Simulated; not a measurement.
# Li32, r2SCAN: a self-consistent calculation at fixed positions

Program: an electronic-structure code (development build), plane waves with its own PAW datasets. The cell is a slab in vacuum. It was generated, and needn't be a real material.

## Input

Lengths are in Å, energies in eV and positions fractional. Keys for the starting density, mixing and convergence are left out.

```yaml
crystal:
  lattice:
    - [4.050841, 0.0, 0.0]
    - [1.979829, -7.886395, 0.0]
    - [0.0, 0.0, 29.14841779]
  atoms:
    - { symbol: Li, position: [0.428629, 0.798991, 0.30843286] }
    - { symbol: Li, position: [0.828136, 1.8e-05, 0.41812968] }
    - { symbol: Li, position: [0.217355, 0.188269, 0.52660646] }
    - { symbol: Li, position: [0.612011, 0.389741, 0.6348945] }
    - { symbol: Li, position: [0.704744, 0.264354, 0.29161103] }
    - { symbol: Li, position: [0.095593, 0.459231, 0.39910825] }
    - { symbol: Li, position: [0.490841, 0.65919, 0.50830403] }
    - { symbol: Li, position: [0.888156, 0.854395, 0.61786056] }
    - { symbol: Li, position: [0.373631, 0.925028, 0.3807006] }
    - { symbol: Li, position: [0.755211, 0.124894, 0.49122499] }
    - { symbol: Li, position: [0.1651, 0.320204, 0.59925082] }
    - { symbol: Li, position: [0.542367, 0.518961, 0.70838898] }
    - { symbol: Li, position: [0.158187, 0.331468, 0.32707015] }
    - { symbol: Li, position: [0.569668, 0.521283, 0.43579578] }
    - { symbol: Li, position: [0.9554, 0.719297, 0.5446308] }
    - { symbol: Li, position: [0.352566, 0.916672, 0.65378649] }
    - { symbol: Li, position: [0.568275, 0.516566, 0.34683815] }
    - { symbol: Li, position: [0.96671, 0.717007, 0.45448986] }
    - { symbol: Li, position: [0.357184, 0.912474, 0.56438042] }
    - { symbol: Li, position: [0.760625, 0.106292, 0.67331064] }
    - { symbol: Li, position: [0.836295, 0.990364, 0.3290067] }
    - { symbol: Li, position: [0.219662, 0.18572, 0.43727471] }
    - { symbol: Li, position: [0.62643, 0.381743, 0.5466542] }
    - { symbol: Li, position: [0.023871, 0.576223, 0.65463243] }
    - { symbol: Li, position: [0.689133, 0.275115, 0.38151982] }
    - { symbol: Li, position: [0.083353, 0.469294, 0.48795064] }
    - { symbol: Li, position: [0.47725, 0.664469, 0.59641907] }
    - { symbol: Li, position: [0.870312, 0.85928, 0.70522236] }
    - { symbol: Li, position: [0.964582, 0.740939, 0.36173512] }
    - { symbol: Li, position: [0.354311, 0.938113, 0.47156973] }
    - { symbol: Li, position: [0.733624, 0.136159, 0.58002145] }
    - { symbol: Li, position: [0.147458, 0.325387, 0.68780511] }
kpoints:
  mp_grid: { grid: [5, 3, 1], shift: [0.0, 0.5, 0.0] }
magnetization:
  spin_polarized: false
scf:
  occupations: { method: fermi_dirac }
  lower_state_search: "off"
hamiltonian:
  pseudopotentials: { kind: paw }
  xc: r2scan
efield:
  axis: 3
  dipole_correction: true
  amplitude: -0.239
basis:
  ecutwfc: 500
```

## Result

- Free energy: -6547.7079 eV per cell, -204.6159 eV per atom (its zero depends on the PAW datasets)
- Energy extrapolated to zero smearing: -6547.5041 eV per cell
- Valence electrons: 96
- k-points at the start of the run: 8
- Spin: not polarised

Electrons near each atom are the smooth valence density's integral over a sphere (radii in Å: Li 1.40). The spheres may overlap, only waves up to 11 Å⁻¹ are summed, and the values aren't ionic charges.

| Atom | Electrons |
|---|---|
| Li 1 | 2.58 |
| Li 2 | 2.93 |
| Li 3 | 2.93 |
| Li 4 | 2.96 |
| Li 5 | 2.56 |
| Li 6 | 2.95 |
| Li 7 | 2.93 |
| Li 8 | 2.95 |
| Li 9 | 2.86 |
| Li 10 | 2.87 |
| Li 11 | 2.87 |
| Li 12 | 2.57 |
| Li 13 | 2.76 |
| Li 14 | 2.87 |
| Li 15 | 2.86 |
| Li 16 | 2.81 |
| Li 17 | 2.87 |
| Li 18 | 2.87 |
| Li 19 | 2.88 |
| Li 20 | 2.73 |
| Li 21 | 2.76 |
| Li 22 | 2.90 |
| Li 23 | 2.89 |
| Li 24 | 2.85 |
| Li 25 | 2.92 |
| Li 26 | 2.89 |
| Li 27 | 2.89 |
| Li 28 | 2.58 |
| Li 29 | 2.85 |
| Li 30 | 2.88 |
| Li 31 | 2.90 |
| Li 32 | 2.73 |

Long-wave Fourier components of the smooth valence density, as its integral over the cell times exp(-iG·r), in electrons:

| h k l | d, Å | Re | Im |
|---|---|---|---|
| 0 0 1 | 29.148 | -68.4 | 1.77 |
| 0 0 2 | 14.574 | 13.7 | -0.69 |
| 0 0 3 | 9.716 | 18.1 | -1.43 |
| 0 1 0 | 7.886 | -1.23 | -1.18 |
| 0 1 1 | 7.613 | -0.94 | -0.65 |
| 0 1 -1 | 7.613 | 1.92 | 1.51 |
| 0 0 4 | 7.287 | -12.1 | 1.22 |
| 0 1 2 | 6.936 | 1.37 | 1.05 |
| 0 1 -2 | 6.936 | 0.08 | 0.32 |
| 0 1 3 | 6.123 | -0.07 | 0.53 |
| 0 1 -3 | 6.123 | -1.70 | -1.57 |
| 0 0 5 | 5.830 | -5.95 | 0.93 |
| 0 1 4 | 5.352 | -0.32 | -1.44 |
| 0 1 -4 | 5.352 | 0.47 | 0.33 |

This state isn't known to be the ground state.
